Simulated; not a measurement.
# Ag2Tm2Rb2S6, PBE: a self-consistent calculation at fixed positions

Program: an electronic-structure code (development build), plane waves with its own PAW datasets. The cell is a known structure type with other elements put in, then strained and with its atoms displaced. It was generated, and needn't be a real material.

## Input

Lengths are in Å, energies in eV and positions fractional. Keys for the starting density, mixing and convergence are left out.

```yaml
crystal:
  lattice:
    - [4.08555, 0.000195, 0.001886]
    - [2.042429, -7.247099, -0.001099]
    - [-0.004835, -0.002952, -10.475739]
  atoms:
    - { symbol: Ag, position: [0.450208, 0.0973, 0.253255] }
    - { symbol: Ag, position: [0.530492, 0.907788, 0.755046] }
    - { symbol: Tm, position: [0.987229, 0.995503, 0.504266] }
    - { symbol: Tm, position: [0.005269, 0.008685, 0.005697] }
    - { symbol: Rb, position: [0.738062, 0.516242, 0.245919] }
    - { symbol: Rb, position: [0.254069, 0.484134, 0.750946] }
    - { symbol: S, position: [0.053992, 0.882431, 0.250089] }
    - { symbol: S, position: [0.936361, 0.12403, 0.761046] }
    - { symbol: S, position: [0.377085, 0.243108, 0.458092] }
    - { symbol: S, position: [0.630398, 0.753557, 0.95865] }
    - { symbol: S, position: [0.615841, 0.753723, 0.538173] }
    - { symbol: S, position: [0.374324, 0.248657, 0.039094] }
kpoints:
  mp_grid: { grid: [5, 3, 2], shift: [0.0, 0.0, 0.0] }
magnetization:
  spin_polarized: false
scf:
  occupations: { method: fermi_dirac }
  lower_state_search: "off"
hamiltonian:
  pseudopotentials: { kind: paw }
  xc: pbe
basis:
  ecutwfc: 420
```

## Result

- Free energy: -52963.4633 eV per cell, -4413.6219 eV per atom (its zero depends on the PAW datasets)
- Energy extrapolated to zero smearing: -52963.0153 eV per cell
- Valence electrons: 138
- k-points at the start of the run: 16
- Spin: not polarised

Electrons near each atom are the smooth valence density's integral over a sphere (radii in Å: Ag 1.40, Tm 1.40, Rb 1.40, S 1.32). The spheres may overlap, only waves up to 11 Å⁻¹ are summed, and the values aren't ionic charges.

| Atom | Electrons |
|---|---|
| Ag 1 | 18.15 |
| Ag 2 | 18.12 |
| Tm 3 | 20.82 |
| Tm 4 | 20.86 |
| Rb 5 | 7.46 |
| Rb 6 | 7.46 |
| S 7 | 5.30 |
| S 8 | 5.30 |
| S 9 | 5.30 |
| S 10 | 5.27 |
| S 11 | 5.27 |
| S 12 | 5.29 |

Long-wave Fourier components of the smooth valence density, as its integral over the cell times exp(-iG·r), in electrons:

| h k l | d, Å | Re | Im |
|---|---|---|---|
| 0 0 1 | 10.476 | 0.85 | -0.26 |
| 0 1 0 | 7.247 | 64.2 | -1.15 |
| 0 1 1 | 5.962 | -15.7 | -1.52 |
| 0 1 -1 | 5.958 | 15.7 | -1.43 |
| 0 0 2 | 5.238 | 0.56 | -0.06 |
| 0 1 2 | 4.246 | 17.9 | -0.23 |
| 0 1 -2 | 4.244 | 17.4 | 0.33 |
| 1 0 0 | 3.932 | 2.88 | -0.73 |
| 1 1 0 | 3.932 | 3.40 | -0.87 |
| 1 0 -1 | 3.683 | 2.16 | -1.06 |
| 1 1 -1 | 3.682 | -4.27 | -3.65 |
| 1 1 1 | 3.680 | 4.17 | -3.49 |
| 1 0 1 | 3.680 | -1.42 | -1.85 |
| 0 2 0 | 3.624 | 41.4 | -1.32 |

This state isn't known to be the ground state.
